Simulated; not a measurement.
# KO2Mn, a composed functional: a self-consistent calculation at fixed positions

Program: an electronic-structure code (development build), plane waves with its own PAW datasets. The cell is a known structure type with other elements put in, at an estimated volume. It was generated, and needn't be a real material.

## Input

Lengths are in Å, energies in eV and positions fractional. Keys for the starting density, mixing and convergence are left out.

```yaml
crystal:
  lattice:
    - [3.091487, 0.0, 0.0]
    - [-1.545744, 2.677317, 0.0]
    - [-1.545744, 0.892439, 6.056634]
  atoms:
    - { symbol: K, position: [0.0, 0.0, 0.0] }
    - { symbol: O, position: [0.2241, 0.7759, 0.6723] }
    - { symbol: O, position: [0.7759, 0.2241, 0.3277] }
    - { symbol: Mn, position: [0.5, 0.5, 0.5] }
kpoints:
  mp_grid: { grid: [4, 4, 2], shift: [0, 0, 0] }
magnetization:
  spin_polarized: false
scf:
  occupations: { method: fermi_dirac }
hamiltonian:
  pseudopotentials: { kind: paw }
  xc: { preset: r2scan0, exx: 0.188 }
basis:
  ecutwfc: 500
```

## Result

The hybrid ran on the mesh above. Its free energy and density were then corrected to a 7×7×3 mesh, by adding the change that an r2SCAN run showed between the two meshes.

- Free energy: -6581.1746 eV per cell, -1645.2937 eV per atom (its zero depends on the PAW datasets)
- Valence electrons: 36
- k-points at the start of the run: 14
- Spin: not polarised

Electrons near each atom are the smooth valence density's integral over a sphere (radii in Å: K 1.40, O 0.95, Mn 1.40). The spheres may overlap, only waves up to 11 Å⁻¹ are summed, and the values aren't ionic charges.

| Atom | Electrons |
|---|---|
| K 1 | 7.94 |
| O 2 | 5.70 |
| O 3 | 5.70 |
| Mn 4 | 14.63 |

Long-wave Fourier components of the smooth valence density, as the integral over the cell of the density times exp(-iG·r), in electrons:

| h k l | d, Å | Re | Im |
|---|---|---|---|
| 0 0 1 | 6.057 | -11.2 | 0.00 |
| 0 0 2 | 3.028 | 10.2 | 0.00 |
| 0 1 0 | 2.649 | -3.58 | 0.00 |
| 1 0 0 | 2.649 | -3.58 | 0.00 |
| 1 -1 -1 | 2.649 | -3.58 | 0.00 |
| 0 1 1 | 2.568 | 5.86 | 0.00 |
| 1 0 -1 | 2.568 | 5.86 | 0.00 |
| 1 -1 0 | 2.568 | 5.86 | 0.00 |
| 0 1 -1 | 2.307 | 18.0 | 0.00 |
| 1 0 1 | 2.307 | 18.0 | 0.00 |
| 1 -1 -2 | 2.307 | 18.0 | 0.00 |
| 0 1 2 | 2.155 | 0.07 | 0.00 |
| 1 0 -2 | 2.155 | 0.07 | 0.00 |
| 1 -1 1 | 2.155 | 0.07 | 0.00 |

This state isn't known to be the ground state. Spin polarisation was switched off, and a magnetic state may lie much lower.
